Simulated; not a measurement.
# Cr2Fe2O6, PBE: a self-consistent calculation at fixed positions

Program: an electronic-structure code (development build), plane waves with its own PAW datasets. The cell matches entry 2107479 of the Crystallography Open Database, at 0.965 times its volume per atom.

## Input

Lengths are in Å, energies in eV and positions fractional. Keys for the starting density, mixing and convergence are left out.

```yaml
crystal:
  lattice:
    - [2.50864269, 1.44836192, 4.59929026]
    - [-2.50864269, 1.44836192, 4.59929026]
    - [0.0, -2.89673371, 4.59929026]
  atoms:
    - { symbol: Cr, position: [0.35412, 0.35412, 0.35412] }
    - { symbol: Cr, position: [0.64588, 0.64588, 0.64588] }
    - { symbol: Fe, position: [0.14523, 0.14523, 0.14523] }
    - { symbol: Fe, position: [0.85477, 0.85477, 0.85477] }
    - { symbol: O, position: [0.55162, 0.93892, 0.26852] }
    - { symbol: O, position: [0.26852, 0.55162, 0.93892] }
    - { symbol: O, position: [0.93892, 0.26852, 0.55162] }
    - { symbol: O, position: [0.44838, 0.06108, 0.73148] }
    - { symbol: O, position: [0.73148, 0.44838, 0.06108] }
    - { symbol: O, position: [0.06108, 0.73148, 0.44838] }
kpoints:
  mp_grid: { grid: [4, 4, 4], shift: [0.0, 0.0, 0.0] }
magnetization:
  spin_polarized: true
scf:
  occupations: { method: fermi_dirac }
hamiltonian:
  pseudopotentials: { kind: paw }
  xc: pbe
basis:
  ecutwfc: 420
```

## Result

- Free energy: -19122.2453 eV per cell, -1912.2245 eV per atom (its zero depends on the PAW datasets)
- Energy extrapolated to zero smearing: -19122.1728 eV per cell
- Valence electrons: 96
- k-points at the start of the run: 14
- Spin: collinear
- Total spin moment of the cell: about -4.0 μB

Electrons near each atom are the smooth valence density's integral over a sphere (radii in Å: Cr 1.40, Fe 1.40, O 0.95). The spheres may overlap, only waves up to 11 Å⁻¹ are summed, and the values aren't ionic charges. The spin moments are the program's own, from other spheres that don't overlap.

| Atom | Electrons | Spin moment, μB |
|---|---|---|
| Cr 1 | 14.32 | 1.88 |
| Cr 2 | 14.32 | 1.88 |
| Fe 3 | 15.65 | -3.52 |
| Fe 4 | 15.65 | -3.52 |
| O 5 | 5.73 | -0.15 |
| O 6 | 5.73 | -0.15 |
| O 7 | 5.73 | -0.15 |
| O 8 | 5.73 | -0.15 |
| O 9 | 5.73 | -0.15 |
| O 10 | 5.73 | -0.15 |

Long-wave Fourier components of the smooth valence density, as the integral over the cell of the density times exp(-iG·r), in electrons:

| h k l | d, Å | Re | Im |
|---|---|---|---|
| 1 1 1 | 4.599 | -1.79 | 0.00 |
| 0 1 0 | 4.144 | 1.12 | 0.00 |
| 1 0 0 | 4.144 | 1.12 | 0.00 |
| 0 0 1 | 4.144 | 1.12 | 0.00 |
| 0 1 1 | 3.677 | -14.6 | 0.00 |
| 1 0 1 | 3.677 | -14.6 | 0.00 |
| 1 1 0 | 3.677 | -14.6 | 0.00 |
| 1 2 1 | 2.702 | -31.0 | 0.00 |
| 2 1 1 | 2.702 | -31.0 | 0.00 |
| 1 1 2 | 2.702 | -31.0 | 0.00 |
| 0 1 -1 | 2.509 | 25.2 | 0.00 |
| 1 0 -1 | 2.509 | 25.2 | 0.00 |
| 1 -1 0 | 2.509 | 25.2 | 0.00 |
| 1 2 2 | 2.329 | -0.11 | 0.00 |

This state isn't known to be the ground state.
